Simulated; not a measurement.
# Er2Na2Ti2, PBEsol: a self-consistent calculation at fixed positions

Program: an electronic-structure code (development build), plane waves with its own PAW datasets. The cell is a known structure type with other elements put in, at an estimated volume. It was generated, and needn't be a real material.

## Input

Lengths are in Å, energies in eV and positions fractional. Keys for the starting density, mixing and convergence are left out.

```yaml
crystal:
  lattice:
    - [4.108853, 0.0, 0.0]
    - [0.0, 4.108853, 0.0]
    - [0.0, 0.0, 7.724767]
  atoms:
    - { symbol: Er, position: [0.25, 0.25, 0.657] }
    - { symbol: Er, position: [0.75, 0.75, 0.343] }
    - { symbol: Na, position: [0.25, 0.25, 0.254] }
    - { symbol: Na, position: [0.75, 0.75, 0.746] }
    - { symbol: Ti, position: [0.75, 0.25, 0.0] }
    - { symbol: Ti, position: [0.25, 0.75, 0.0] }
kpoints:
  mp_grid: { grid: [5, 5, 3], shift: [0.0, 0.0, 0.0] }
magnetization:
  spin_polarized: false
scf:
  occupations: { method: gaussian, width: 0.2955 }
  lower_state_search: "off"
hamiltonian:
  pseudopotentials: { kind: paw }
  xc: pbesol
basis:
  ecutwfc: 420
```

## Result

- Free energy: -31840.2556 eV per cell, -5306.7093 eV per atom (its zero depends on the PAW datasets)
- Energy extrapolated to zero smearing: -31839.5018 eV per cell
- Valence electrons: 86
- k-points at the start of the run: 12
- Spin: not polarised

Electrons near each atom are the smooth valence density's integral over a sphere (radii in Å: Er 1.40, Na 1.40, Ti 1.40). The spheres may overlap, only waves up to 11 Å⁻¹ are summed, and the values aren't ionic charges.

| Atom | Electrons |
|---|---|
| Er 1 | 20.05 |
| Er 2 | 20.05 |
| Na 3 | 8.71 |
| Na 4 | 8.71 |
| Ti 5 | 10.81 |
| Ti 6 | 10.81 |

Long-wave Fourier components of the smooth valence density, as its integral over the cell times exp(-iG·r), in electrons:

| h k l | d, Å | Re | Im |
|---|---|---|---|
| 0 0 1 | 7.725 | -0.82 | 0.00 |
| 0 0 2 | 3.862 | -10.4 | 0.00 |
| 0 1 1 | 3.628 | 12.8 | 0.00 |
| 0 1 -1 | 3.628 | -12.8 | 0.00 |
| 1 0 1 | 3.628 | 12.8 | 0.00 |
| 1 0 -1 | 3.628 | -12.8 | 0.00 |
| 1 1 0 | 2.905 | -27.4 | 0.00 |
| 1 -1 0 | 2.905 | 27.4 | 0.00 |
| 0 1 2 | 2.814 | -25.0 | 0.00 |
| 0 1 -2 | 2.814 | 25.0 | 0.00 |
| 1 0 2 | 2.814 | -25.0 | 0.00 |
| 1 0 -2 | 2.814 | 25.0 | 0.00 |
| 1 1 1 | 2.719 | 28.5 | 0.00 |
| 1 1 -1 | 2.719 | 28.5 | 0.00 |

This state isn't known to be the ground state.
